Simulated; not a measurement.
# Bi4Fe4O12, PBE +U: a self-consistent calculation at fixed positions

Program: an electronic-structure code (development build), plane waves with its own PAW datasets. The cell matches entry 2102918 of the Crystallography Open Database, at 0.982 times its volume per atom.

## Input

Lengths are in Å, energies in eV and positions fractional. Keys for the starting density, mixing and convergence are left out.

```yaml
crystal:
  lattice:
    - [2.7918456, -1.61187577, 9.26381608]
    - [-2.7918456, 1.61187577, 4.63190804]
    - [2.7918456, 4.83562732, 0.0]
  atoms:
    - { symbol: Bi, position: [0.0, 0.0, 0.0] }
    - { symbol: Bi, position: [0.5, 0.0, 0.5] }
    - { symbol: Bi, position: [0.0, 0.5, 0.5] }
    - { symbol: Bi, position: [0.5, 0.5, 0.0] }
    - { symbol: Fe, position: [0.22288, 0.22288, 0.0], spin: 4.0 }
    - { symbol: Fe, position: [0.72288, 0.22288, 0.5], spin: -4.0 }
    - { symbol: Fe, position: [0.22288, 0.72288, 0.5], spin: 4.0 }
    - { symbol: Fe, position: [0.72288, 0.72288, 0.0], spin: -4.0 }
    - { symbol: O, position: [0.17204, 0.52224, 0.2336] }
    - { symbol: O, position: [0.67204, 0.52224, 0.7336] }
    - { symbol: O, position: [0.23034, 0.40564, 0.7081] }
    - { symbol: O, position: [0.73034, 0.40564, 0.2081] }
    - { symbol: O, position: [0.46394, 0.93844, 0.0583] }
    - { symbol: O, position: [0.96394, 0.93844, 0.5583] }
    - { symbol: O, position: [0.17204, 0.02224, 0.2664] }
    - { symbol: O, position: [0.67204, 0.02224, 0.7664] }
    - { symbol: O, position: [0.23034, 0.90564, 0.7919] }
    - { symbol: O, position: [0.73034, 0.90564, 0.2919] }
    - { symbol: O, position: [0.46394, 0.43844, 0.4417] }
    - { symbol: O, position: [0.96394, 0.43844, 0.9417] }
kpoints:
  mp_grid: { grid: [3, 4, 3], shift: [0.5, 0.5, 0.0] }
magnetization:
  spin_polarized: true
scf:
  occupations: { method: fermi_dirac, width: 0.0587 }
hamiltonian:
  pseudopotentials: { kind: paw }
  xc: pbe
  hubbard:
    projectors: all-electron-ortho-atomic
    sites: [{ species: Fe, l: d, u_eff: 6.14 }]
basis:
  ecutwfc: 420
```

## Result

- Free energy: -74302.1795 eV per cell, -3715.1090 eV per atom (its zero depends on the PAW datasets)
- Energy extrapolated to zero smearing: -74302.1795 eV per cell
- Valence electrons: 196
- k-points at the start of the run: 18 (the crystal's symmetry wasn't imposed)
- Spin: collinear
- Total spin moment of the cell: about 0.0 μB

Electrons near each atom are the smooth valence density's integral over a sphere (radii in Å: Bi 1.40, Fe 1.40, O 0.95). The spheres may overlap, only waves up to 11 Å⁻¹ are summed, and the values aren't ionic charges. The spin moments are the program's own, from other spheres that don't overlap.

| Atom | Electrons | Spin moment, μB |
|---|---|---|
| Bi 1 | 12.62 | 0.00 |
| Bi 2 | 12.62 | 0.00 |
| Bi 3 | 12.62 | 0.00 |
| Bi 4 | 12.62 | 0.00 |
| Fe 5 | 15.81 | -3.88 |
| Fe 6 | 15.81 | -3.88 |
| Fe 7 | 15.81 | 3.88 |
| Fe 8 | 15.81 | 3.88 |
| O 9 | 5.69 | -0.04 |
| O 10 | 5.69 | -0.04 |
| O 11 | 5.69 | -0.04 |
| O 12 | 5.69 | -0.04 |
| O 13 | 5.69 | -0.04 |
| O 14 | 5.69 | -0.04 |
| O 15 | 5.69 | 0.04 |
| O 16 | 5.69 | 0.04 |
| O 17 | 5.69 | 0.04 |
| O 18 | 5.69 | 0.04 |
| O 19 | 5.69 | 0.04 |
| O 20 | 5.69 | 0.04 |

Long-wave Fourier components of the smooth valence density, as its integral over the cell times exp(-iG·r), in electrons:

| h k l | d, Å | Re | Im |
|---|---|---|---|
| 1 1 1 | 3.969 | -21.0 | -30.0 |
| 1 1 -1 | 3.969 | -21.0 | -30.0 |
| 2 0 0 | 3.969 | -21.0 | -30.0 |
| 3 1 -1 | 2.821 | 53.0 | 15.3 |
| 3 1 1 | 2.821 | 53.0 | 15.3 |
| 2 2 0 | 2.821 | 53.0 | 15.3 |
| 0 0 2 | 2.792 | 52.8 | 0.00 |
| 1 -1 -1 | 2.792 | 52.8 | 0.00 |
| 1 -1 1 | 2.792 | 52.8 | 0.00 |
| 2 1 2 | 2.391 | 15.5 | -13.7 |
| 2 1 -2 | 2.391 | -15.5 | 13.8 |
| 1 2 1 | 2.391 | -15.5 | 13.8 |
| 3 0 -1 | 2.391 | 15.5 | -13.8 |
| 1 2 -1 | 2.391 | 15.5 | -13.8 |

This state isn't known to be the ground state.
